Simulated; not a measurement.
# As2Na6, HSE06: a self-consistent calculation at fixed positions

Program: an electronic-structure code (development build), plane waves with its own PAW datasets. The cell is a known structure type with other elements put in, at an estimated volume. It was generated, and needn't be a real material.

## Input

Lengths are in Å, energies in eV and positions fractional. Keys for the starting density, mixing and convergence are left out.

```yaml
crystal:
  lattice:
    - [2.525582, 4.374433, 0.0]
    - [-2.525582, 4.374433, 0.0]
    - [0.0, 0.0, 8.964662]
  atoms:
    - { symbol: As, position: [0.3333, 0.3334, 0.25] }
    - { symbol: As, position: [0.6666, 0.6667, 0.75] }
    - { symbol: Na, position: [0.0, 0.0, 0.25] }
    - { symbol: Na, position: [0.0, 0.0, 0.75] }
    - { symbol: Na, position: [0.3333, 0.3334, 0.583] }
    - { symbol: Na, position: [0.6666, 0.6667, 0.083] }
    - { symbol: Na, position: [0.3333, 0.3334, 0.917] }
    - { symbol: Na, position: [0.6667, 0.6667, 0.417] }
kpoints:
  mp_grid: { grid: [3, 3, 1], shift: [0, 0, 0] }
magnetization:
  spin_polarized: false
scf:
  occupations: { method: gaussian, width: 0.0542 }
hamiltonian:
  pseudopotentials: { kind: paw }
  xc: hse06
basis:
  ecutwfc: 420
```

## Result

The hybrid ran on the mesh above. Its free energy and density were then corrected to a 4×4×2 mesh, by adding the change that a PBE run showed between the two meshes.

- Free energy: -18637.6301 eV per cell, -2329.7038 eV per atom (its zero depends on the PAW datasets)
- Valence electrons: 84
- k-points at the start of the run: 5
- Spin: not polarised

Electrons near each atom are the smooth valence density's integral over a sphere (radii in Å: As 1.40, Na 1.40). The spheres may overlap, only waves up to 11 Å⁻¹ are summed, and the values aren't ionic charges.

| Atom | Electrons |
|---|---|
| As 1 | 13.98 |
| As 2 | 13.98 |
| Na 3 | 8.33 |
| Na 4 | 8.33 |
| Na 5 | 8.27 |
| Na 6 | 8.27 |
| Na 7 | 8.27 |
| Na 8 | 8.27 |

Long-wave Fourier components of the smooth valence density, as its integral over the cell times exp(-iG·r), in electrons:

| h k l | d, Å | Re | Im |
|---|---|---|---|
| 0 0 2 | 4.482 | -25.2 | 0.00 |
| 0 1 0 | 4.374 | -12.5 | 0.01 |
| 1 0 0 | 4.374 | -12.5 | -0.01 |
| 1 1 0 | 4.374 | -12.5 | 0.00 |
| 0 1 1 | 3.931 | -7.94 | 0.00 |
| 0 1 -1 | 3.931 | 7.94 | 0.00 |
| 1 0 1 | 3.931 | -7.94 | -0.01 |
| 1 0 -1 | 3.931 | 7.94 | 0.00 |
| 1 1 1 | 3.931 | 7.95 | 0.00 |
| 1 1 -1 | 3.931 | -7.94 | 0.00 |
| 0 1 2 | 3.131 | -10.1 | 0.00 |
| 0 1 -2 | 3.131 | -10.1 | 0.00 |
| 1 0 2 | 3.131 | -10.1 | 0.01 |
| 1 0 -2 | 3.131 | -10.1 | 0.00 |

This state isn't known to be the ground state.
